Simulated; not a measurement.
# Au2O2S2La2, a composed functional: a self-consistent calculation at fixed positions

Program: an electronic-structure code (development build), plane waves with its own PAW datasets. The cell is a known structure type with other elements put in, then strained and with its atoms displaced. It was generated, and needn't be a real material.

## Input

Lengths are in Å, energies in eV and positions fractional. Keys for the starting density, mixing and convergence are left out.

```yaml
crystal:
  lattice:
    - [3.742632, 0.017505, 0.055848]
    - [0.017505, 4.028191, -0.109002]
    - [0.124644, -0.243277, 8.811012]
  atoms:
    - { symbol: Au, position: [0.76234, 0.259895, 0.493161] }
    - { symbol: Au, position: [0.254357, 0.777396, 0.494634] }
    - { symbol: O, position: [0.751849, 0.228338, 0.001564] }
    - { symbol: O, position: [0.256553, 0.749688, 0.993901] }
    - { symbol: S, position: [0.244921, 0.245824, 0.693819] }
    - { symbol: S, position: [0.721522, 0.736225, 0.302191] }
    - { symbol: La, position: [0.258744, 0.257767, 0.133696] }
    - { symbol: La, position: [0.745812, 0.765798, 0.85166] }
kpoints:
  mp_grid: { grid: [5, 5, 2], shift: [0.0, 0.0, 0.0] }
magnetization:
  spin_polarized: false
scf:
  occupations: { method: fermi_dirac }
  lower_state_search: "off"
hamiltonian:
  pseudopotentials: { kind: paw }
  xc: { exchange: { pbe: 0.83, slater: 0.17 }, correlation: pbesol }
basis:
  ecutwfc: 420
```

## Result

- Free energy: -41574.8680 eV per cell, -5196.8585 eV per atom (its zero depends on the PAW datasets)
- Energy extrapolated to zero smearing: -41574.8670 eV per cell
- Valence electrons: 84
- k-points at the start of the run: 26
- Spin: not polarised

Electrons near each atom are the smooth valence density's integral over a sphere (radii in Å: Au 1.40, O 0.95, S 1.32, La 1.40). The spheres may overlap, only waves up to 11 Å⁻¹ are summed, and the values aren't ionic charges.

| Atom | Electrons |
|---|---|
| Au 1 | 18.01 |
| Au 2 | 18.06 |
| O 3 | 5.80 |
| O 4 | 5.77 |
| S 5 | 5.45 |
| S 6 | 5.47 |
| La 7 | 8.49 |
| La 8 | 8.45 |

Long-wave Fourier components of the smooth valence density, as its integral over the cell times exp(-iG·r), in electrons:

| h k l | d, Å | Re | Im |
|---|---|---|---|
| 0 0 1 | 8.798 | -15.5 | -0.69 |
| 0 0 2 | 4.399 | 31.5 | 2.18 |
| 0 1 0 | 4.024 | 2.31 | -0.19 |
| 1 0 0 | 3.741 | -0.42 | -0.09 |
| 0 1 -1 | 3.737 | 1.68 | -1.08 |
| 0 1 1 | 3.585 | -2.72 | 0.85 |
| 1 0 1 | 3.480 | -2.33 | 0.49 |
| 1 0 -1 | 3.407 | 0.43 | -0.92 |
| 0 1 -2 | 3.054 | 13.7 | -1.44 |
| 0 0 3 | 2.933 | -16.5 | -3.06 |
| 1 0 2 | 2.892 | -9.47 | -0.88 |
| 0 1 2 | 2.891 | -8.78 | -0.37 |
| 1 0 -2 | 2.809 | 10.4 | -0.61 |
| 1 1 0 | 2.754 | 18.6 | -3.43 |

This state isn't known to be the ground state.
